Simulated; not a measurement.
# Co3B2Ce, PBE: a self-consistent calculation at fixed positions

Program: an electronic-structure code (development build), plane waves with its own PAW datasets. The cell is strained, with displaced atoms. It was generated, and needn't be a real material.

## Input

Lengths are in Å, energies in eV and positions fractional. Keys for the starting density, mixing and convergence are left out.

```yaml
crystal:
  lattice:
    - [5.07424309, 0.03491415, 0.01370031]
    - [-2.50688504, 4.62173068, 0.00370718]
    - [0.00822397, 0.00731772, 3.15548289]
  atoms:
    - { symbol: Co, position: [0.49984219, 0.01348884, 0.48529774] }
    - { symbol: Co, position: [0.50066157, 0.48989902, 0.48031656] }
    - { symbol: Co, position: [0.01610433, 0.50728355, 0.51549817] }
    - { symbol: B, position: [0.32065792, 0.64842884, 0.02754324] }
    - { symbol: B, position: [0.66463048, 0.33188059, 0.99483775] }
    - { symbol: Ce, position: [0.97919419, 0.97962665, 0.00416676] }
kpoints:
  mp_grid: { grid: [4, 4, 6], shift: [0.0, 0.5, 0.0] }
magnetization:
  spin_polarized: false
scf:
  occupations: { method: fermi_dirac }
  lower_state_search: "off"
hamiltonian:
  pseudopotentials: { kind: paw }
  xc: pbe
basis:
  ecutwfc: 420
```

## Result

- Free energy: -22268.1695 eV per cell, -3711.3616 eV per atom (its zero depends on the PAW datasets)
- Energy extrapolated to zero smearing: -22268.0926 eV per cell
- Valence electrons: 69
- k-points at the start of the run: 48
- Spin: not polarised

Electrons near each atom are the smooth valence density's integral over a sphere (radii in Å: Co 1.39, B 1.15, Ce 1.40). The spheres may overlap, only waves up to 11 Å⁻¹ are summed, and the values aren't ionic charges.

| Atom | Electrons |
|---|---|
| Co 1 | 16.94 |
| Co 2 | 17.12 |
| Co 3 | 17.09 |
| B 4 | 2.81 |
| B 5 | 2.80 |
| Ce 6 | 9.48 |

Long-wave Fourier components of the smooth valence density, as its integral over the cell times exp(-iG·r), in electrons:

| h k l | d, Å | Re | Im |
|---|---|---|---|
| 0 1 0 | 4.639 | -9.51 | -0.67 |
| 1 0 0 | 4.477 | -9.28 | -0.55 |
| 1 -1 0 | 4.427 | -9.16 | -1.39 |
| 0 0 1 | 3.155 | -30.7 | -1.91 |
| 1 1 0 | 2.656 | -6.15 | 4.61 |
| 1 -2 0 | 2.625 | -5.98 | -1.18 |
| 0 1 1 | 2.615 | 13.8 | 0.79 |
| 0 1 -1 | 2.603 | 13.9 | 2.30 |
| 1 0 1 | 2.587 | 13.9 | 5.18 |
| 1 -1 1 | 2.572 | 13.8 | -0.38 |
| 1 0 -1 | 2.571 | 13.9 | -2.08 |
| 1 -1 -1 | 2.567 | 13.9 | 2.64 |
| 2 -1 0 | 2.537 | -6.26 | 4.11 |
| 0 2 0 | 2.319 | 33.7 | -0.92 |

This state isn't known to be the ground state.
